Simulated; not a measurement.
# HoBrO4Bi2, LDA: a self-consistent calculation at fixed positions

Program: an electronic-structure code (development build), plane waves with its own PAW datasets. The cell is a known structure type with other elements put in, at an estimated volume. It was generated, and needn't be a real material.

## Input

Lengths are in Å, energies in eV and positions fractional. Keys for the starting density, mixing and convergence are left out.

```yaml
crystal:
  lattice:
    - [3.849088, 0.0, 0.0]
    - [0.0, 3.849088, 0.0]
    - [0.0, 0.0, 8.884511]
  atoms:
    - { symbol: Ho, position: [0.0, 0.0, 0.0] }
    - { symbol: Br, position: [0.0, 0.0, 0.5] }
    - { symbol: O, position: [0.5, 0.0, 0.847] }
    - { symbol: O, position: [0.0, 0.5, 0.847] }
    - { symbol: O, position: [0.5, 0.0, 0.153] }
    - { symbol: O, position: [0.0, 0.5, 0.153] }
    - { symbol: Bi, position: [0.5, 0.5, 0.7191] }
    - { symbol: Bi, position: [0.5, 0.5, 0.2809] }
kpoints:
  mp_grid: { grid: [5, 5, 2], shift: [0.5, 0.5, 0.0] }
magnetization:
  spin_polarized: false
scf:
  occupations: { method: fermi_dirac }
  lower_state_search: "off"
hamiltonian:
  pseudopotentials: { kind: paw }
  xc: lda
basis:
  ecutwfc: 420
```

## Result

- Free energy: -40189.3684 eV per cell, -5023.6710 eV per atom (its zero depends on the PAW datasets)
- Energy extrapolated to zero smearing: -40188.9994 eV per cell
- Valence electrons: 82
- k-points at the start of the run: 12
- Spin: not polarised

Electrons near each atom are the smooth valence density's integral over a sphere (radii in Å: Ho 1.40, Br 1.40, O 0.95, Bi 1.40). The spheres may overlap, only waves up to 11 Å⁻¹ are summed, and the values aren't ionic charges.

| Atom | Electrons |
|---|---|
| Ho 1 | 19.02 |
| Br 2 | 6.07 |
| O 3 | 5.65 |
| O 4 | 5.65 |
| O 5 | 5.65 |
| O 6 | 5.65 |
| Bi 7 | 12.78 |
| Bi 8 | 12.78 |

Long-wave Fourier components of the smooth valence density, as its integral over the cell times exp(-iG·r), in electrons:

| h k l | d, Å | Re | Im |
|---|---|---|---|
| 0 0 1 | 8.884 | 21.4 | 0.00 |
| 0 0 2 | 4.442 | -5.78 | 0.00 |
| 0 1 0 | 3.849 | 0.37 | 0.00 |
| 1 0 0 | 3.849 | 0.37 | 0.00 |
| 0 1 1 | 3.532 | 14.9 | 0.00 |
| 0 1 -1 | 3.532 | 14.9 | 0.00 |
| 1 0 1 | 3.532 | 14.9 | 0.00 |
| 1 0 -1 | 3.532 | 14.9 | 0.00 |
| 0 0 3 | 2.962 | 1.94 | 0.00 |
| 0 1 2 | 2.909 | 30.0 | 0.00 |
| 0 1 -2 | 2.909 | 30.0 | 0.00 |
| 1 0 2 | 2.909 | 30.0 | 0.00 |
| 1 0 -2 | 2.909 | 30.0 | 0.00 |
| 1 1 0 | 2.722 | 12.2 | 0.00 |

This state isn't known to be the ground state.
